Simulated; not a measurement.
# Ga2Se2Ni3, r2SCAN: a self-consistent calculation at fixed positions

Program: an electronic-structure code (development build), plane waves with its own PAW datasets. The cell is a known structure type with other elements put in, then strained and with its atoms displaced. It was generated, and needn't be a real material.

## Input

Lengths are in Å, energies in eV and positions fractional. Keys for the starting density, mixing and convergence are left out.

```yaml
crystal:
  lattice:
    - [5.170917, 0.003195, 0.014499]
    - [2.534918, 4.524037, 0.006745]
    - [2.544987, 1.487844, 4.264174]
  atoms:
    - { symbol: Ga, position: [0.514339, 0.453474, 0.488292] }
    - { symbol: Se, position: [0.215865, 0.233975, 0.224969] }
    - { symbol: Se, position: [0.84055, 0.756582, 0.75193] }
    - { symbol: Ga, position: [0.002925, 0.004776, 0.979911] }
    - { symbol: Ni, position: [0.996569, 0.496732, 0.508955] }
    - { symbol: Ni, position: [0.524924, 0.988124, 0.492063] }
    - { symbol: Ni, position: [0.534777, 0.463362, 0.993118] }
kpoints:
  mp_grid: { grid: [4, 4, 4], shift: [0.5, 0.5, 0.0] }
magnetization:
  spin_polarized: false
scf:
  occupations: { method: gaussian, width: 0.0643 }
  lower_state_search: "off"
hamiltonian:
  pseudopotentials: { kind: paw }
  xc: r2scan
basis:
  ecutwfc: 500
```

## Result

- Free energy: -36072.1884 eV per cell, -5153.1698 eV per atom (its zero depends on the PAW datasets)
- Energy extrapolated to zero smearing: -36072.1839 eV per cell
- Valence electrons: 112
- k-points at the start of the run: 32
- Spin: not polarised

Electrons near each atom are the smooth valence density's integral over a sphere (radii in Å: Ga 1.40, Se 1.40, Ni 1.38). The spheres may overlap, only waves up to 11 Å⁻¹ are summed, and the values aren't ionic charges.

| Atom | Electrons |
|---|---|
| Ga 1 | 11.99 |
| Se 2 | 15.98 |
| Se 3 | 16.06 |
| Ga 4 | 12.00 |
| Ni 5 | 18.99 |
| Ni 6 | 18.35 |
| Ni 7 | 18.42 |

Long-wave Fourier components of the smooth valence density, as its integral over the cell times exp(-iG·r), in electrons:

| h k l | d, Å | Re | Im |
|---|---|---|---|
| 0 1 0 | 4.270 | -12.9 | -6.05 |
| 0 0 1 | 4.257 | -13.4 | 1.47 |
| 1 0 0 | 4.252 | -5.20 | 5.14 |
| 1 1 1 | 4.211 | 33.4 | -0.92 |
| 1 0 1 | 3.684 | -16.3 | 4.71 |
| 0 1 1 | 3.682 | -18.8 | -4.33 |
| 1 1 0 | 3.670 | -16.6 | 5.49 |
| 1 -1 0 | 2.617 | 20.8 | -9.54 |
| 0 1 -1 | 2.615 | 23.7 | -2.04 |
| 1 0 -1 | 2.606 | 22.2 | -7.52 |
| 1 2 1 | 2.593 | 19.1 | 0.97 |
| 1 1 2 | 2.592 | 19.1 | 6.44 |
| 2 1 1 | 2.585 | 15.4 | 3.68 |
| 1 -1 1 | 2.232 | 40.2 | -4.79 |

This state isn't known to be the ground state.
